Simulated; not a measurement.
# ZnNi4Tm, r2SCAN: a self-consistent calculation at fixed positions

Program: an electronic-structure code (development build), plane waves with its own PAW datasets. The cell is a known structure type with other elements put in, then strained and with its atoms displaced. It was generated, and needn't be a real material.

## Input

Lengths are in Å, energies in eV and positions fractional. Keys for the starting density, mixing and convergence are left out.

```yaml
crystal:
  lattice:
    - [0.025058, 3.312488, 3.351599]
    - [3.260981, 0.028132, 3.348526]
    - [3.373956, 3.422389, -0.084843]
  atoms:
    - { symbol: Zn, position: [0.231613, 0.244868, 0.200062] }
    - { symbol: Ni, position: [0.649864, 0.61877, 0.640481] }
    - { symbol: Ni, position: [0.021528, 0.64997, 0.669644] }
    - { symbol: Ni, position: [0.611968, 0.533324, 0.194827] }
    - { symbol: Ni, position: [0.538041, 0.186475, 0.640096] }
    - { symbol: Tm, position: [0.027126, 0.877351, 0.033425] }
kpoints:
  mp_grid: { grid: [5, 5, 5], shift: [0.0, 0.5, 0.0] }
magnetization:
  spin_polarized: false
scf:
  occupations: { method: fermi_dirac }
  lower_state_search: standard
hamiltonian:
  pseudopotentials: { kind: paw }
  xc: r2scan
basis:
  ecutwfc: 500
```

## Result

- Free energy: -39626.8203 eV per cell, -6604.4700 eV per atom (its zero depends on the PAW datasets)
- Energy extrapolated to zero smearing: -39626.5796 eV per cell
- Valence electrons: 107
- k-points at the start of the run: 63
- Spin: not polarised

Electrons near each atom are the smooth valence density's integral over a sphere (radii in Å: Zn 1.40, Ni 1.38, Tm 1.40). The spheres may overlap, only waves up to 11 Å⁻¹ are summed, and the values aren't ionic charges.

| Atom | Electrons |
|---|---|
| Zn 1 | 11.54 |
| Ni 2 | 18.50 |
| Ni 3 | 18.62 |
| Ni 4 | 18.39 |
| Ni 5 | 18.36 |
| Tm 6 | 21.32 |

Long-wave Fourier components of the smooth valence density, as its integral over the cell times exp(-iG·r), in electrons:

| h k l | d, Å | Re | Im |
|---|---|---|---|
| 0 0 1 | 3.987 | -0.85 | 9.58 |
| 1 1 1 | 3.856 | -1.23 | -13.3 |
| 1 0 0 | 3.816 | -1.39 | 11.0 |
| 0 1 0 | 3.810 | -15.7 | 14.6 |
| 1 1 0 | 3.391 | 2.98 | 9.41 |
| 1 0 1 | 3.350 | 9.90 | -9.95 |
| 0 1 1 | 3.302 | 3.48 | 5.48 |
| 0 1 -1 | 2.412 | 20.6 | 5.60 |
| 1 1 2 | 2.402 | 19.4 | 12.7 |
| 1 0 -1 | 2.396 | 24.7 | -10.0 |
| 2 1 1 | 2.356 | 21.3 | 12.5 |
| 1 2 1 | 2.336 | 8.85 | 30.5 |
| 1 -1 0 | 2.305 | 21.5 | -35.6 |
| 1 1 -1 | 2.074 | 30.1 | 7.75 |

This state isn't known to be the ground state.
